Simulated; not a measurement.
# SiTl, BLYP: a self-consistent calculation at fixed positions

Program: an electronic-structure code (development build), plane waves with its own PAW datasets. The cell is a known structure type with other elements put in, at an estimated volume. It was generated, and needn't be a real material.

## Input

Lengths are in Å, energies in eV and positions fractional. Keys for the starting density, mixing and convergence are left out.

```yaml
crystal:
  lattice:
    - [0.0, 2.895894, 2.895894]
    - [2.895894, 0.0, 2.895894]
    - [2.895894, 2.895894, 0.0]
  atoms:
    - { symbol: Si, position: [0.5, 0.5, 0.5] }
    - { symbol: Tl, position: [0.0, 0.0, 0.0] }
kpoints:
  mp_grid: { grid: [5, 5, 5], shift: [0.0, 0.0, 0.0] }
magnetization:
  spin_polarized: false
scf:
  occupations: { method: fermi_dirac }
  lower_state_search: "off"
hamiltonian:
  pseudopotentials: { kind: paw }
  xc: blyp
basis:
  ecutwfc: 420
```

## Result

- Free energy: -12110.0256 eV per cell, -6055.0128 eV per atom (its zero depends on the PAW datasets)
- Energy extrapolated to zero smearing: -12110.0045 eV per cell
- Valence electrons: 17
- k-points at the start of the run: 10
- Spin: not polarised

Electrons near each atom are the smooth valence density's integral over a sphere (radii in Å: Si 1.40, Tl 1.40). The spheres may overlap, only waves up to 11 Å⁻¹ are summed, and the values aren't ionic charges.

| Atom | Electrons |
|---|---|
| Si 1 | 3.01 |
| Tl 2 | 11.35 |

Long-wave Fourier components of the smooth valence density, as its integral over the cell times exp(-iG·r), in electrons:

| h k l | d, Å | Re | Im |
|---|---|---|---|
| 1 1 1 | 3.344 | 6.30 | 0.00 |
| 0 0 1 | 3.344 | 6.30 | 0.00 |
| 0 1 0 | 3.344 | 6.30 | 0.00 |
| 1 0 0 | 3.344 | 6.30 | 0.00 |
| 0 1 1 | 2.896 | 7.56 | 0.00 |
| 1 0 1 | 2.896 | 7.56 | 0.00 |
| 1 1 0 | 2.896 | 7.56 | 0.00 |
| 1 1 2 | 2.048 | 4.03 | 0.00 |
| 1 -1 0 | 2.048 | 4.03 | 0.00 |
| 0 1 -1 | 2.048 | 4.03 | 0.00 |
| 1 0 -1 | 2.048 | 4.03 | 0.00 |
| 1 2 1 | 2.048 | 4.03 | 0.00 |
| 2 1 1 | 2.048 | 4.03 | 0.00 |
| 0 2 1 | 1.746 | 2.94 | 0.00 |

This state isn't known to be the ground state.
